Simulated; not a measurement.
# Os8Zr4, a composed functional: a self-consistent calculation at fixed positions

Program: an electronic-structure code (development build), plane waves with its own PAW datasets. The cell is a slab in vacuum. It was generated, and needn't be a real material.

## Input

Lengths are in Å, energies in eV and positions fractional. Keys for the starting density, mixing and convergence are left out.

```yaml
crystal:
  lattice:
    - [8.249485, 0.0, 0.0]
    - [-0.341063, 8.958602, 0.0]
    - [0.0, 0.0, 18.5352263]
  atoms:
    - { symbol: Os, position: [0.250253, 0.463872, 0.45858625] }
    - { symbol: Os, position: [0.754978, 0.550239, 0.53059206] }
    - { symbol: Os, position: [0.240619, 0.950782, 0.46608026] }
    - { symbol: Os, position: [0.74756, 0.789689, 0.46275455] }
    - { symbol: Os, position: [0.236842, 0.213751, 0.54085574] }
    - { symbol: Os, position: [0.755581, 0.27613, 0.4600124] }
    - { symbol: Zr, position: [0.039143, 0.718679, 0.53642845] }
    - { symbol: Zr, position: [0.55384, 0.052371, 0.54141375] }
    - { symbol: Zr, position: [0.422008, 0.7172, 0.53889192] }
    - { symbol: Zr, position: [0.963695, 0.057286, 0.53578914] }
    - { symbol: Os, position: [0.003467, 0.376589, 0.5403043] }
    - { symbol: Os, position: [0.498978, 0.39486, 0.53082745] }
kpoints:
  mp_grid: { grid: [3, 2, 1], shift: [0.0, 0.5, 0.0] }
magnetization:
  spin_polarized: false
scf:
  occupations: { method: fermi_dirac }
  lower_state_search: "off"
hamiltonian:
  pseudopotentials: { kind: paw }
  xc:
    exchange: { pbe: { weight: 1.0, kappa: 0.64, mu: 0.1155 } }
    correlation: pbesol
efield:
  axis: 3
  dipole_correction: true
basis:
  ecutwfc: 420
```

## Result

- Free energy: -106350.2621 eV per cell, -8862.5218 eV per atom (its zero depends on the PAW datasets)
- Energy extrapolated to zero smearing: -106349.9281 eV per cell
- Valence electrons: 176
- k-points at the start of the run: 3
- Spin: not polarised

Electrons near each atom are the smooth valence density's integral over a sphere (radii in Å: Os 1.40, Zr 1.40). The spheres may overlap, only waves up to 11 Å⁻¹ are summed, and the values aren't ionic charges.

| Atom | Electrons |
|---|---|
| Os 1 | 14.54 |
| Os 2 | 14.81 |
| Os 3 | 14.51 |
| Os 4 | 14.51 |
| Os 5 | 14.81 |
| Os 6 | 14.48 |
| Zr 7 | 9.92 |
| Zr 8 | 9.79 |
| Zr 9 | 9.83 |
| Zr 10 | 10.00 |
| Os 11 | 14.76 |
| Os 12 | 14.72 |

Long-wave Fourier components of the smooth valence density, as its integral over the cell times exp(-iG·r), in electrons:

| h k l | d, Å | Re | Im |
|---|---|---|---|
| 0 0 1 | 18.535 | -168 | 10.1 |
| 0 0 2 | 9.268 | 146 | -18.4 |
| 0 1 0 | 8.959 | -16.4 | -14.8 |
| 1 0 0 | 8.243 | 4.11 | -2.07 |
| 0 1 1 | 8.066 | 19.6 | 11.4 |
| 0 1 -1 | 8.066 | 11.9 | 16.5 |
| 1 0 1 | 7.532 | -2.31 | 2.61 |
| 1 0 -1 | 7.532 | -5.39 | 0.98 |
| 0 1 2 | 6.441 | -21.1 | -6.75 |
| 0 1 -2 | 6.441 | -6.82 | -16.6 |
| 1 -1 0 | 6.184 | 9.89 | -6.07 |
| 0 0 3 | 6.178 | -115 | 23.6 |
| 1 0 2 | 6.159 | 0.40 | -2.54 |
| 1 0 -2 | 6.159 | 5.88 | 0.42 |

This state isn't known to be the ground state.
